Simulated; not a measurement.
# NdIr3, PBE +U: a self-consistent calculation at fixed positions

Program: an electronic-structure code (development build), plane waves with its own PAW datasets. The cell matches entry 1537687 of the Crystallography Open Database, at 1.045 times its volume per atom.

## Input

Lengths are in Å, energies in eV and positions fractional. Keys for the starting density, mixing and convergence are left out.

```yaml
crystal:
  lattice:
    - [3.89254463, 0.0, 0.0]
    - [0.0, 3.89254463, 0.0]
    - [0.0, 0.0, 3.89254463]
  atoms:
    - { symbol: Nd, position: [0.0, 0.0, 0.0], spin: 3.0 }
    - { symbol: Ir, position: [0.0, 0.5, 0.5], spin: 1.0 }
    - { symbol: Ir, position: [0.5, 0.0, 0.5], spin: 1.0 }
    - { symbol: Ir, position: [0.5, 0.5, 0.0], spin: 1.0 }
kpoints:
  mp_grid: { grid: [5, 5, 5], shift: [0.0, 0.0, 0.0] }
magnetization:
  spin_polarized: true
scf:
  occupations: { method: fermi_dirac, width: 0.0556 }
hamiltonian:
  pseudopotentials: { kind: paw }
  xc: pbe
  hubbard:
    projectors: atomic
    sites:
      - { species: Ir, l: d, u_eff: 2.27 }
      - { species: Nd, l: f, u_eff: 6.28 }
basis:
  ecutwfc: 420
```

## Result

- Free energy: -43131.2295 eV per cell, -10782.8074 eV per atom (its zero depends on the PAW datasets)
- Energy extrapolated to zero smearing: -43131.2156 eV per cell
- Valence electrons: 65
- k-points at the start of the run: 63 (the crystal's symmetry wasn't imposed)
- Spin: collinear
- Total spin moment of the cell: about 2.9 μB

Electrons near each atom are the smooth valence density's integral over a sphere (radii in Å: Nd 1.40, Ir 1.40). The spheres may overlap, only waves up to 11 Å⁻¹ are summed, and the values aren't ionic charges. The spin moments are the program's own, from other spheres that don't overlap.

| Atom | Electrons | Spin moment, μB |
|---|---|---|
| Nd 1 | 12.27 | 2.93 |
| Ir 2 | 16.37 | -0.04 |
| Ir 3 | 16.37 | -0.04 |
| Ir 4 | 16.37 | -0.04 |

Long-wave Fourier components of the smooth valence density, as the integral over the cell of the density times exp(-iG·r), in electrons:

| h k l | d, Å | Re | Im |
|---|---|---|---|
| 0 0 1 | 3.893 | -3.54 | 0.00 |
| 0 1 0 | 3.893 | -3.54 | 0.00 |
| 1 0 0 | 3.893 | -3.54 | 0.00 |
| 0 1 1 | 2.752 | -3.31 | 0.00 |
| 0 1 -1 | 2.752 | -3.31 | 0.00 |
| 1 0 1 | 2.752 | -3.31 | 0.00 |
| 1 0 -1 | 2.752 | -3.31 | 0.00 |
| 1 1 0 | 2.752 | -3.31 | 0.00 |
| 1 -1 0 | 2.752 | -3.31 | 0.00 |
| 1 1 1 | 2.247 | 24.9 | 0.00 |
| 1 1 -1 | 2.247 | 24.9 | 0.00 |
| 1 -1 1 | 2.247 | 24.9 | 0.00 |
| 1 -1 -1 | 2.247 | 24.9 | 0.00 |
| 0 0 2 | 1.946 | 19.1 | 0.00 |

This state isn't known to be the ground state. An open f shell has many self-consistent states, and a run often ends in a higher one.
